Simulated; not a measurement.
# F3RbCaLu4Al4, r2SCAN: a self-consistent calculation at fixed positions

Program: an electronic-structure code (development build), plane waves with its own PAW datasets. The cell is a stack of two films. It was generated, and needn't be a real material.

## Input

Lengths are in Å, energies in eV and positions fractional. Keys for the starting density, mixing and convergence are left out.

```yaml
crystal:
  lattice:
    - [4.128943, -0.009078, 0.001303]
    - [0.009078, -4.140266, 0.012289]
    - [0.005763, -0.054356, 18.211017]
  atoms:
    - { symbol: F, position: [0.777673, 0.020602, 0.072503] }
    - { symbol: F, position: [0.294862, 0.510336, 0.073738] }
    - { symbol: F, position: [0.790036, 0.515768, 0.220324] }
    - { symbol: Rb, position: [0.293358, 0.019682, 0.222591] }
    - { symbol: Ca, position: [0.78423, 0.519716, 0.073477] }
    - { symbol: Lu, position: [0.161958, 0.558521, 0.440435] }
    - { symbol: Lu, position: [0.161622, 0.555016, 0.608843] }
    - { symbol: Lu, position: [0.165154, 0.563642, 0.776683] }
    - { symbol: Lu, position: [0.167055, 0.552826, 0.946603] }
    - { symbol: Al, position: [0.663484, 0.073226, 0.354317] }
    - { symbol: Al, position: [0.657356, 0.066011, 0.522282] }
    - { symbol: Al, position: [0.664065, 0.065932, 0.694026] }
    - { symbol: Al, position: [0.662606, 0.048282, 0.860189] }
kpoints:
  mp_grid: { grid: [4, 4, 1], shift: [0.5, 0.0, 0.5] }
magnetization:
  spin_polarized: false
scf:
  occupations: { method: fermi_dirac }
  lower_state_search: "off"
hamiltonian:
  pseudopotentials: { kind: paw }
  xc: r2scan
basis:
  ecutwfc: 500
```

## Result

- Free energy: -68670.6667 eV per cell, -5282.3590 eV per atom (its zero depends on the PAW datasets)
- Energy extrapolated to zero smearing: -68670.5390 eV per cell
- Valence electrons: 152
- k-points at the start of the run: 8
- Spin: not polarised

Electrons near each atom are the smooth valence density's integral over a sphere (radii in Å: F 0.96, Rb 1.40, Ca 1.40, Lu 1.40, Al 1.40). The spheres may overlap, only waves up to 11 Å⁻¹ are summed, and the values aren't ionic charges.

| Atom | Electrons |
|---|---|
| F 1 | 6.78 |
| F 2 | 6.80 |
| F 3 | 6.68 |
| Rb 4 | 7.49 |
| Ca 5 | 9.01 |
| Lu 6 | 22.71 |
| Lu 7 | 22.79 |
| Lu 8 | 22.80 |
| Lu 9 | 22.77 |
| Al 10 | 1.76 |
| Al 11 | 1.84 |
| Al 12 | 1.84 |
| Al 13 | 1.82 |

Long-wave Fourier components of the smooth valence density, as its integral over the cell times exp(-iG·r), in electrons:

| h k l | d, Å | Re | Im |
|---|---|---|---|
| 0 0 1 | 18.211 | 5.56 | 16.1 |
| 0 0 2 | 9.105 | 17.5 | -5.31 |
| 0 0 3 | 6.070 | -1.30 | -10.2 |
| 0 0 4 | 4.553 | 6.23 | 8.10 |
| 0 1 0 | 4.140 | -77.5 | 26.6 |
| 1 0 0 | 4.129 | 39.2 | -56.3 |
| 0 1 1 | 4.042 | -7.63 | -27.5 |
| 0 1 -1 | 4.032 | 14.0 | 20.9 |
| 1 0 1 | 4.027 | 24.3 | 29.8 |
| 1 0 -1 | 4.026 | -34.7 | 0.11 |
| 0 1 2 | 3.777 | -21.5 | -0.34 |
| 1 0 2 | 3.761 | 23.8 | -4.54 |
| 0 1 -2 | 3.760 | -13.5 | 9.36 |
| 1 0 -2 | 3.760 | -7.64 | -14.2 |

This state isn't known to be the ground state.
